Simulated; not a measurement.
# K4Hg2O4, PBE: a self-consistent calculation at fixed positions

Program: an electronic-structure code (development build), plane waves with its own PAW datasets. The cell is strained, with displaced atoms. It was generated, and needn't be a real material.

## Input

Lengths are in Å, energies in eV and positions fractional. Keys for the starting density, mixing and convergence are left out.

```yaml
crystal:
  lattice:
    - [0.000351, 8.062565, 0.000947]
    - [4.030826, 0.000176, 0.003928]
    - [2.008561, 2.014892, -7.126451]
  atoms:
    - { symbol: K, position: [0.164339, 0.336313, 0.337224] }
    - { symbol: K, position: [0.667076, 0.29661, 0.353473] }
    - { symbol: K, position: [0.328527, 0.67951, 0.667394] }
    - { symbol: K, position: [0.833976, 0.65345, 0.666135] }
    - { symbol: Hg, position: [0.99527, 0.980875, 0.010721] }
    - { symbol: Hg, position: [0.512472, 0.00653, 0.997044] }
    - { symbol: O, position: [0.075493, 0.12713, 0.712626] }
    - { symbol: O, position: [0.586481, 0.120434, 0.710734] }
    - { symbol: O, position: [0.440581, 0.856975, 0.276519] }
    - { symbol: O, position: [0.93201, 0.837044, 0.274911] }
kpoints:
  mp_grid: { grid: [3, 5, 3], shift: [0.5, 0.5, 0.0] }
magnetization:
  spin_polarized: false
scf:
  occupations: { method: fermi_dirac }
  lower_state_search: "off"
hamiltonian:
  pseudopotentials: { kind: paw }
  xc: pbe
basis:
  ecutwfc: 420
```

## Result

- Free energy: -36048.4271 eV per cell, -3604.8427 eV per atom (its zero depends on the PAW datasets)
- Energy extrapolated to zero smearing: -36048.4271 eV per cell
- Valence electrons: 100
- k-points at the start of the run: 23
- Spin: not polarised

Electrons near each atom are the smooth valence density's integral over a sphere (radii in Å: K 1.40, Hg 1.40, O 0.95). The spheres may overlap, only waves up to 11 Å⁻¹ are summed, and the values aren't ionic charges.

| Atom | Electrons |
|---|---|
| K 1 | 7.85 |
| K 2 | 7.87 |
| K 3 | 7.85 |
| K 4 | 7.86 |
| Hg 5 | 18.85 |
| Hg 6 | 18.76 |
| O 7 | 5.51 |
| O 8 | 5.55 |
| O 9 | 5.55 |
| O 10 | 5.63 |

Long-wave Fourier components of the smooth valence density, as the integral over the cell of the density times exp(-iG·r), in electrons:

| h k l | d, Å | Re | Im |
|---|---|---|---|
| 1 0 0 | 7.759 | 0.47 | 2.58 |
| 0 0 1 | 7.129 | 14.8 | -0.35 |
| 1 0 1 | 6.148 | -0.01 | -0.09 |
| 1 0 -1 | 4.656 | 0.40 | 2.23 |
| 0 1 0 | 3.881 | 31.8 | 1.80 |
| 2 0 0 | 3.879 | 29.7 | -3.08 |
| 2 0 1 | 3.879 | 31.7 | -2.87 |
| 0 1 1 | 3.877 | 29.8 | 1.99 |
| 1 0 2 | 3.635 | -1.16 | -0.74 |
| 1 -1 0 | 3.578 | -2.63 | -0.21 |
| 1 1 1 | 3.576 | 1.68 | 3.58 |
| 0 0 2 | 3.564 | -0.84 | -2.13 |
| 1 1 0 | 3.373 | -0.92 | 4.42 |
| 1 -1 -1 | 3.369 | 0.95 | 0.53 |

This state isn't known to be the ground state.
